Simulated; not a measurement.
# Dy2Rb2Cd2Rh6, a composed functional: a self-consistent calculation at fixed positions

Program: an electronic-structure code (development build), plane waves with its own PAW datasets. The cell is a known structure type with other elements put in, at an estimated volume. It was generated, and needn't be a real material.

## Input

Lengths are in Å, energies in eV and positions fractional. Keys for the starting density, mixing and convergence are left out.

```yaml
crystal:
  lattice:
    - [3.88927, 0.0, 0.0]
    - [1.944635, -7.255833, 0.0]
    - [0.0, 0.0, -10.161486]
  atoms:
    - { symbol: Dy, position: [0.0, 0.0, 0.0] }
    - { symbol: Dy, position: [0.0, 0.0, 0.5] }
    - { symbol: Rb, position: [0.74261, 0.51478, 0.75] }
    - { symbol: Rb, position: [0.25739, 0.48522, 0.25] }
    - { symbol: Cd, position: [0.45829, 0.08342, 0.75] }
    - { symbol: Cd, position: [0.54171, 0.91658, 0.25] }
    - { symbol: Rh, position: [0.3798, 0.2404, 0.95469] }
    - { symbol: Rh, position: [0.6202, 0.7596, 0.45469] }
    - { symbol: Rh, position: [0.6202, 0.7596, 0.04531] }
    - { symbol: Rh, position: [0.3798, 0.2404, 0.54531] }
    - { symbol: Rh, position: [0.05976, 0.88048, 0.75] }
    - { symbol: Rh, position: [0.94024, 0.11952, 0.25] }
kpoints:
  mp_grid: { grid: [5, 3, 2], shift: [0.5, 0.0, 0.5] }
magnetization:
  spin_polarized: false
scf:
  occupations: { method: fermi_dirac, width: 0.0391 }
  lower_state_search: standard
hamiltonian:
  pseudopotentials: { kind: paw }
  xc: { exchange: r2scan, correlation: pbe }
basis:
  ecutwfc: 500
```

## Result

- Free energy: -82794.6672 eV per cell, -6899.5556 eV per atom (its zero depends on the PAW datasets)
- Energy extrapolated to zero smearing: -82794.6103 eV per cell
- Valence electrons: 200
- k-points at the start of the run: 8
- Spin: not polarised

Electrons near each atom are the smooth valence density's integral over a sphere (radii in Å: Dy 1.40, Rb 1.40, Cd 1.40, Rh 1.40). The spheres may overlap, only waves up to 11 Å⁻¹ are summed, and the values aren't ionic charges.

| Atom | Electrons |
|---|---|
| Dy 1 | 18.17 |
| Dy 2 | 18.17 |
| Rb 3 | 7.50 |
| Rb 4 | 7.50 |
| Cd 5 | 19.37 |
| Cd 6 | 19.37 |
| Rh 7 | 16.32 |
| Rh 8 | 16.32 |
| Rh 9 | 16.32 |
| Rh 10 | 16.32 |
| Rh 11 | 16.42 |
| Rh 12 | 16.42 |

Long-wave Fourier components of the smooth valence density, as its integral over the cell times exp(-iG·r), in electrons:

| h k l | d, Å | Re | Im |
|---|---|---|---|
| 0 1 0 | 7.256 | 79.9 | 0.00 |
| 0 1 1 | 5.905 | 12.9 | 0.00 |
| 0 1 -1 | 5.905 | -12.9 | 0.00 |
| 0 0 2 | 5.081 | 5.37 | 0.00 |
| 0 1 2 | 4.162 | -2.44 | 0.00 |
| 0 1 -2 | 4.162 | -2.44 | 0.00 |
| 1 0 0 | 3.757 | -14.4 | 0.00 |
| 1 1 0 | 3.757 | -14.4 | 0.00 |
| 0 2 0 | 3.628 | 6.10 | 0.00 |
| 1 0 1 | 3.524 | 15.9 | 0.00 |
| 1 0 -1 | 3.524 | -15.9 | 0.00 |
| 1 1 1 | 3.524 | -15.9 | 0.00 |
| 1 1 -1 | 3.524 | 15.9 | 0.00 |
| 0 2 1 | 3.417 | 4.93 | 0.00 |

This state isn't known to be the ground state.
